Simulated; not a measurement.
# Se4Na4K4, r2SCAN: a self-consistent calculation at fixed positions

Program: an electronic-structure code (development build), plane waves with its own PAW datasets. The cell is a slab in vacuum. It was generated, and needn't be a real material.

## Input

Lengths are in Å, energies in eV and positions fractional. Keys for the starting density, mixing and convergence are left out.

```yaml
crystal:
  lattice:
    - [8.722615, 0.0, 0.0]
    - [-0.075484, -4.844009, 0.0]
    - [0.0, 0.0, 24.17180594]
  atoms:
    - { symbol: Se, position: [0.383287, 0.252505, 0.55013919] }
    - { symbol: Se, position: [0.91774, 0.742542, 0.56326059] }
    - { symbol: Se, position: [0.087815, 0.251953, 0.37312149] }
    - { symbol: Se, position: [0.628939, 0.76479, 0.38583954] }
    - { symbol: Na, position: [0.084294, 0.290823, 0.59767078] }
    - { symbol: Na, position: [0.548636, 0.74386, 0.51690688] }
    - { symbol: Na, position: [0.43321, 0.276024, 0.40963901] }
    - { symbol: Na, position: [0.937844, 0.729929, 0.35164936] }
    - { symbol: K, position: [0.691095, 0.303037, 0.63815151] }
    - { symbol: K, position: [0.191278, 0.766847, 0.47858886] }
    - { symbol: K, position: [0.848491, 0.286022, 0.4649279] }
    - { symbol: K, position: [0.318441, 0.784248, 0.64835064] }
kpoints:
  mp_grid: { grid: [2, 4, 1], shift: [0.5, 0.0, 0.0] }
magnetization:
  spin_polarized: false
scf:
  occupations: { method: fermi_dirac }
  lower_state_search: "off"
hamiltonian:
  pseudopotentials: { kind: paw }
  xc: r2scan
efield:
  axis: 3
  dipole_correction: true
basis:
  ecutwfc: 500
```

## Result

- Free energy: -34047.7557 eV per cell, -2837.3130 eV per atom (its zero depends on the PAW datasets)
- Energy extrapolated to zero smearing: -34047.6330 eV per cell
- Valence electrons: 136
- k-points at the start of the run: 4
- Spin: not polarised

Electrons near each atom are the smooth valence density's integral over a sphere (radii in Å: Se 1.40, Na 1.40, K 1.40). The spheres may overlap, only waves up to 11 Å⁻¹ are summed, and the values aren't ionic charges.

| Atom | Electrons |
|---|---|
| Se 1 | 15.02 |
| Se 2 | 15.00 |
| Se 3 | 14.95 |
| Se 4 | 14.88 |
| Na 5 | 8.28 |
| Na 6 | 8.22 |
| Na 7 | 8.18 |
| Na 8 | 8.27 |
| K 9 | 7.80 |
| K 10 | 7.84 |
| K 11 | 7.85 |
| K 12 | 7.81 |

Long-wave Fourier components of the smooth valence density, as the integral over the cell of the density times exp(-iG·r), in electrons:

| h k l | d, Å | Re | Im |
|---|---|---|---|
| 0 0 1 | 24.172 | -110 | -6.04 |
| 0 0 2 | 12.086 | 50.1 | 6.48 |
| 1 0 0 | 8.722 | 5.10 | -2.37 |
| 1 0 1 | 8.204 | 2.89 | -3.31 |
| 1 0 -1 | 8.204 | -7.60 | 8.26 |
| 0 0 3 | 8.057 | 8.85 | 1.78 |
| 1 0 2 | 7.072 | -11.2 | 0.80 |
| 1 0 -2 | 7.072 | 3.32 | -6.58 |
| 0 0 4 | 6.043 | -37.5 | -16.2 |
| 1 0 3 | 5.918 | 14.9 | 9.31 |
| 1 0 -3 | 5.918 | 3.76 | -2.35 |
| 1 0 4 | 4.967 | -12.3 | -17.5 |
| 1 0 -4 | 4.967 | -7.67 | 10.4 |
| 0 1 0 | 4.844 | -5.81 | 0.51 |

This state isn't known to be the ground state.
